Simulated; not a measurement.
# Al2Y2Bi2Te6, r2SCAN: a self-consistent calculation at fixed positions

Program: an electronic-structure code (development build), plane waves with its own PAW datasets. The cell is a known structure type with other elements put in, at an estimated volume. It was generated, and needn't be a real material.

## Input

Lengths are in Å, energies in eV and positions fractional. Keys for the starting density, mixing and convergence are left out.

```yaml
crystal:
  lattice:
    - [4.44566, 0.0, 0.0]
    - [2.22283, -7.375508, 0.0]
    - [0.0, 0.0, -11.255891]
  atoms:
    - { symbol: Al, position: [0.75483, 0.49034, 0.75] }
    - { symbol: Al, position: [0.24517, 0.50966, 0.25] }
    - { symbol: "Y", position: [0.0, 0.0, 0.0] }
    - { symbol: "Y", position: [0.0, 0.0, 0.5] }
    - { symbol: Bi, position: [0.46833, 0.06334, 0.75] }
    - { symbol: Bi, position: [0.53167, 0.93666, 0.25] }
    - { symbol: Te, position: [0.36053, 0.27894, 0.94967] }
    - { symbol: Te, position: [0.63947, 0.72106, 0.44967] }
    - { symbol: Te, position: [0.63947, 0.72106, 0.05033] }
    - { symbol: Te, position: [0.36053, 0.27894, 0.55033] }
    - { symbol: Te, position: [0.07954, 0.84092, 0.75] }
    - { symbol: Te, position: [0.92046, 0.15908, 0.25] }
kpoints:
  mp_grid: { grid: [4, 3, 2], shift: [0.0, 0.0, 0.5] }
magnetization:
  spin_polarized: false
scf:
  occupations: { method: fermi_dirac }
  lower_state_search: "off"
hamiltonian:
  pseudopotentials: { kind: paw }
  xc: r2scan
basis:
  ecutwfc: 500
```

## Result

- Free energy: -75592.9493 eV per cell, -6299.4124 eV per atom (its zero depends on the PAW datasets)
- Energy extrapolated to zero smearing: -75592.8599 eV per cell
- Valence electrons: 154
- k-points at the start of the run: 7
- Spin: not polarised

Electrons near each atom are the smooth valence density's integral over a sphere (radii in Å: Al 1.40, Y 1.40, Bi 1.40, Te 1.40). The spheres may overlap, only waves up to 11 Å⁻¹ are summed, and the values aren't ionic charges.

| Atom | Electrons |
|---|---|
| Al 1 | 1.55 |
| Al 2 | 1.55 |
| Y 3 | 8.85 |
| Y 4 | 8.85 |
| Bi 5 | 13.03 |
| Bi 6 | 13.03 |
| Te 7 | 14.21 |
| Te 8 | 14.21 |
| Te 9 | 14.21 |
| Te 10 | 14.21 |
| Te 11 | 14.29 |
| Te 12 | 14.29 |

Long-wave Fourier components of the smooth valence density, as its integral over the cell times exp(-iG·r), in electrons:

| h k l | d, Å | Re | Im |
|---|---|---|---|
| 0 1 0 | 7.375 | 43.6 | 0.00 |
| 0 1 1 | 6.169 | 3.62 | 0.00 |
| 0 1 -1 | 6.169 | -3.62 | 0.00 |
| 0 0 2 | 5.628 | 5.84 | 0.00 |
| 0 1 2 | 4.474 | -22.9 | 0.00 |
| 0 1 -2 | 4.474 | -22.9 | 0.00 |
| 1 0 0 | 4.256 | -16.0 | 0.00 |
| 1 1 0 | 4.256 | -16.0 | 0.00 |
| 1 0 1 | 3.981 | 24.0 | 0.00 |
| 1 0 -1 | 3.981 | -24.0 | 0.00 |
| 1 1 1 | 3.981 | -24.0 | 0.00 |
| 1 1 -1 | 3.981 | 24.0 | 0.00 |
| 0 2 0 | 3.688 | -22.6 | 0.00 |
| 0 2 1 | 3.505 | -11.3 | 0.00 |

This state isn't known to be the ground state.
